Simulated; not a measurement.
# AuCs, PBE: a self-consistent calculation at fixed positions

Program: an electronic-structure code (development build), plane waves with its own PAW datasets. The cell matches entry 1510100 of the Crystallography Open Database, at 1.009 times its volume per atom.

## Input

Lengths are in Å, energies in eV and positions fractional. Keys for the starting density, mixing and convergence are left out.

```yaml
crystal:
  lattice:
    - [4.274586, 0.0, 0.0]
    - [0.0, 4.274586, 0.0]
    - [0.0, 0.0, 4.274586]
  atoms:
    - { symbol: Au, position: [0.0, 0.0, 0.0] }
    - { symbol: Cs, position: [0.5, 0.5, 0.5] }
kpoints:
  mp_grid: { grid: [4, 4, 4], shift: [0.5, 0.5, 0.5] }
magnetization:
  spin_polarized: false
scf:
  occupations: { method: fermi_dirac }
  lower_state_search: "off"
hamiltonian:
  pseudopotentials: { kind: paw }
  xc: pbe
basis:
  ecutwfc: 420
```

## Result

- Free energy: -18820.7307 eV per cell, -9410.3653 eV per atom (its zero depends on the PAW datasets)
- Energy extrapolated to zero smearing: -18820.7307 eV per cell
- Valence electrons: 28
- k-points at the start of the run: 4
- Spin: not polarised

Electrons near each atom are the smooth valence density's integral over a sphere (radii in Å: Au 1.40, Cs 1.40). The spheres may overlap, only waves up to 11 Å⁻¹ are summed, and the values aren't ionic charges.

| Atom | Electrons |
|---|---|
| Au 1 | 17.76 |
| Cs 2 | 6.69 |

Long-wave Fourier components of the smooth valence density, as its integral over the cell times exp(-iG·r), in electrons:

| h k l | d, Å | Re | Im |
|---|---|---|---|
| 0 0 1 | 4.275 | 9.95 | 0.00 |
| 0 1 0 | 4.275 | 9.95 | 0.00 |
| 1 0 0 | 4.275 | 9.95 | 0.00 |
| 0 1 1 | 3.023 | 14.9 | 0.00 |
| 0 1 -1 | 3.023 | 14.9 | 0.00 |
| 1 0 1 | 3.023 | 14.9 | 0.00 |
| 1 0 -1 | 3.023 | 14.9 | 0.00 |
| 1 1 0 | 3.023 | 14.9 | 0.00 |
| 1 -1 0 | 3.023 | 14.9 | 0.00 |
| 1 1 1 | 2.468 | 7.75 | 0.00 |
| 1 1 -1 | 2.468 | 7.75 | 0.00 |
| 1 -1 1 | 2.468 | 7.75 | 0.00 |
| 1 -1 -1 | 2.468 | 7.75 | 0.00 |
| 0 0 2 | 2.137 | 8.81 | 0.00 |

This state isn't known to be the ground state.
